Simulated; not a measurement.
# S4CdAl2, a composed functional: a self-consistent calculation at fixed positions

Program: an electronic-structure code (development build), plane waves with its own PAW datasets. The cell is a slab in vacuum. It was generated, and needn't be a real material.

## Input

Lengths are in Å, energies in eV and positions fractional. Keys for the starting density, mixing and convergence are left out.

```yaml
crystal:
  lattice:
    - [5.674675, 0.0, 0.0]
    - [2.972971, 6.023987, 0.0]
    - [0.0, 0.0, 21.21628382]
  atoms:
    - { symbol: S, position: [0.155552, 0.200087, 0.43776834] }
    - { symbol: S, position: [0.051168, 0.317471, 0.59936433] }
    - { symbol: S, position: [0.74373, 0.985229, 0.54641853] }
    - { symbol: S, position: [0.514369, 0.521268, 0.48623724] }
    - { symbol: Cd, position: [0.571378, 0.859023, 0.45734894] }
    - { symbol: Al, position: [0.28264, 0.488064, 0.40063567] }
    - { symbol: Al, position: [0.142314, 0.656957, 0.56864716] }
kpoints:
  mp_grid: { grid: [4, 3, 1], shift: [0.0, 0.5, 0.0] }
magnetization:
  spin_polarized: false
scf:
  occupations: { method: fermi_dirac }
  lower_state_search: "off"
hamiltonian:
  pseudopotentials: { kind: paw }
  xc: { exchange: r2scan, correlation: pbesol }
efield:
  axis: 3
  dipole_correction: true
basis:
  ecutwfc: 500
```

## Result

- Free energy: -12994.0225 eV per cell, -1856.2889 eV per atom (its zero depends on the PAW datasets)
- Energy extrapolated to zero smearing: -12993.9041 eV per cell
- Valence electrons: 50
- k-points at the start of the run: 7
- Spin: not polarised

Electrons near each atom are the smooth valence density's integral over a sphere (radii in Å: S 1.32, Cd 1.40, Al 1.40). The spheres may overlap, only waves up to 11 Å⁻¹ are summed, and the values aren't ionic charges.

| Atom | Electrons |
|---|---|
| S 1 | 5.17 |
| S 2 | 4.92 |
| S 3 | 5.20 |
| S 4 | 5.30 |
| Cd 5 | 18.71 |
| Al 6 | 1.77 |
| Al 7 | 1.60 |

Long-wave Fourier components of the smooth valence density, as its integral over the cell times exp(-iG·r), in electrons:

| h k l | d, Å | Re | Im |
|---|---|---|---|
| 0 0 1 | 21.216 | -45.8 | -3.28 |
| 0 0 2 | 10.608 | 35.1 | 6.74 |
| 0 0 3 | 7.072 | -21.6 | -10.3 |
| 0 1 0 | 6.024 | 8.07 | 6.67 |
| 0 1 1 | 5.795 | -4.42 | -9.54 |
| 0 1 -1 | 5.795 | -11.9 | -5.05 |
| 0 0 4 | 5.304 | 9.43 | 13.7 |
| 0 1 2 | 5.238 | 1.59 | 12.8 |
| 0 1 -2 | 5.238 | 14.6 | 4.51 |
| 1 1 0 | 5.178 | -17.1 | -7.81 |
| 1 0 0 | 5.089 | -12.4 | 4.54 |
| 1 1 1 | 5.030 | 13.2 | 9.87 |
| 1 1 -1 | 5.030 | 18.1 | 4.54 |
| 1 0 1 | 4.948 | 12.3 | 1.29 |

This state isn't known to be the ground state.
